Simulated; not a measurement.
# Ir8Mn24N8, r2SCAN: a self-consistent calculation at fixed positions

Program: an electronic-structure code (development build), plane waves with its own PAW datasets. The cell is a slab in vacuum. It was generated, and needn't be a real material.

## Input

Lengths are in Å, energies in eV and positions fractional. Keys for the starting density, mixing and convergence are left out.

```yaml
crystal:
  lattice:
    - [3.925151, 0.0, 0.0]
    - [0.01516, 3.885374, 0.0]
    - [0.0, 0.0, 39.868733]
  atoms:
    - { symbol: Ir, position: [0.982753, 0.991671, 0.024905] }
    - { symbol: Ir, position: [0.933883, 0.93292, 0.12181] }
    - { symbol: Ir, position: [0.892637, 0.895666, 0.21872] }
    - { symbol: Ir, position: [0.832093, 0.857841, 0.315091] }
    - { symbol: Ir, position: [0.798892, 0.804314, 0.413523] }
    - { symbol: Ir, position: [0.745014, 0.746899, 0.512006] }
    - { symbol: Ir, position: [0.703047, 0.702786, 0.608628] }
    - { symbol: Ir, position: [0.647967, 0.656256, 0.706374] }
    - { symbol: Mn, position: [0.478995, 0.485829, 0.023669] }
    - { symbol: Mn, position: [0.441053, 0.451428, 0.122102] }
    - { symbol: Mn, position: [0.390008, 0.399606, 0.218949] }
    - { symbol: Mn, position: [0.345045, 0.338692, 0.317328] }
    - { symbol: Mn, position: [0.303612, 0.306181, 0.414063] }
    - { symbol: Mn, position: [0.251961, 0.253263, 0.510299] }
    - { symbol: Mn, position: [0.197816, 0.20888, 0.608207] }
    - { symbol: Mn, position: [0.143354, 0.15143, 0.706939] }
    - { symbol: Mn, position: [0.966306, 0.470218, 0.074243] }
    - { symbol: Mn, position: [0.909775, 0.417448, 0.171047] }
    - { symbol: Mn, position: [0.869, 0.371752, 0.267327] }
    - { symbol: Mn, position: [0.816685, 0.32655, 0.365063] }
    - { symbol: Mn, position: [0.777132, 0.272864, 0.463214] }
    - { symbol: Mn, position: [0.73363, 0.232991, 0.560148] }
    - { symbol: Mn, position: [0.673638, 0.172246, 0.657928] }
    - { symbol: Mn, position: [0.632375, 0.140561, 0.755195] }
    - { symbol: Mn, position: [0.465194, 0.961197, 0.073259] }
    - { symbol: Mn, position: [0.414664, 0.918584, 0.170848] }
    - { symbol: Mn, position: [0.373182, 0.876199, 0.268028] }
    - { symbol: Mn, position: [0.332277, 0.82977, 0.365843] }
    - { symbol: Mn, position: [0.270416, 0.782937, 0.46221] }
    - { symbol: Mn, position: [0.22808, 0.744629, 0.560275] }
    - { symbol: Mn, position: [0.167941, 0.689459, 0.656833] }
    - { symbol: Mn, position: [0.121011, 0.639127, 0.753813] }
    - { symbol: "N", position: [0.464358, 0.476612, 0.073709] }
    - { symbol: "N", position: [0.41378, 0.429727, 0.170203] }
    - { symbol: "N", position: [0.376066, 0.371977, 0.268593] }
    - { symbol: "N", position: [0.317445, 0.332571, 0.365052] }
    - { symbol: "N", position: [0.27272, 0.267792, 0.462979] }
    - { symbol: "N", position: [0.226578, 0.23385, 0.559818] }
    - { symbol: "N", position: [0.174391, 0.193464, 0.656765] }
    - { symbol: "N", position: [0.119643, 0.15104, 0.755356] }
kpoints:
  mp_grid: { grid: [5, 5, 1], shift: [0.0, 0.0, 0.0] }
magnetization:
  spin_polarized: false
scf:
  occupations: { method: fermi_dirac, width: 0.018 }
  lower_state_search: "off"
hamiltonian:
  pseudopotentials: { kind: paw }
  xc: r2scan
basis:
  ecutwfc: 500
```

## Result

- Free energy: -192346.6157 eV per cell, -4808.6654 eV per atom (its zero depends on the PAW datasets)
- Energy extrapolated to zero smearing: -192346.5808 eV per cell
- Valence electrons: 536
- k-points at the start of the run: 13
- Spin: not polarised

Electrons near each atom are the smooth valence density's integral over a sphere (radii in Å: Ir 1.40, Mn 1.40, N 1.02). The spheres may overlap, only waves up to 11 Å⁻¹ are summed, and the values aren't ionic charges.

| Atom | Electrons |
|---|---|
| Ir 1 | 15.72 |
| Ir 2 | 15.92 |
| Ir 3 | 15.92 |
| Ir 4 | 15.91 |
| Ir 5 | 15.91 |
| Ir 6 | 15.91 |
| Ir 7 | 15.92 |
| Ir 8 | 15.89 |
| Mn 9 | 14.36 |
| Mn 10 | 15.08 |
| Mn 11 | 14.98 |
| Mn 12 | 15.07 |
| Mn 13 | 14.99 |
| Mn 14 | 15.06 |
| Mn 15 | 15.05 |
| Mn 16 | 14.96 |
| Mn 17 | 14.97 |
| Mn 18 | 14.99 |
| Mn 19 | 14.98 |
| Mn 20 | 14.97 |
| Mn 21 | 14.98 |
| Mn 22 | 14.99 |
| Mn 23 | 14.96 |
| Mn 24 | 14.74 |
| Mn 25 | 15.04 |
| Mn 26 | 15.05 |
| Mn 27 | 15.05 |
| Mn 28 | 15.02 |
| Mn 29 | 15.04 |
| Mn 30 | 15.05 |
| Mn 31 | 15.03 |
| Mn 32 | 14.84 |
| N 33 | 5.17 |
| N 34 | 5.19 |
| N 35 | 5.17 |
| N 36 | 5.19 |
| N 37 | 5.21 |
| N 38 | 5.18 |
| N 39 | 5.16 |
| N 40 | 5.06 |

Long-wave Fourier components of the smooth valence density, as its integral over the cell times exp(-iG·r), in electrons:

| h k l | d, Å | Re | Im |
|---|---|---|---|
| 0 0 1 | 39.869 | -108 | -89.1 |
| 0 0 2 | 19.934 | -21.7 | -106 |
| 0 0 3 | 13.290 | 29.2 | -56.6 |
| 0 0 4 | 9.967 | 18.5 | -7.33 |
| 0 0 5 | 7.974 | -13.8 | -3.00 |
| 0 0 6 | 6.645 | -20.2 | -26.6 |
| 0 0 7 | 5.696 | 2.15 | -33.8 |
| 0 0 8 | 4.984 | 13.7 | -14.2 |
| 0 0 9 | 4.430 | -0.38 | 1.22 |
| 0 0 10 | 3.987 | -25.5 | 11.3 |
| 1 0 0 | 3.925 | -6.33 | -17.8 |
| 1 0 1 | 3.906 | -4.21 | 24.0 |
| 1 0 -1 | 3.906 | -2.63 | -6.80 |
| 0 1 0 | 3.885 | -4.37 | -19.6 |

This state isn't known to be the ground state.
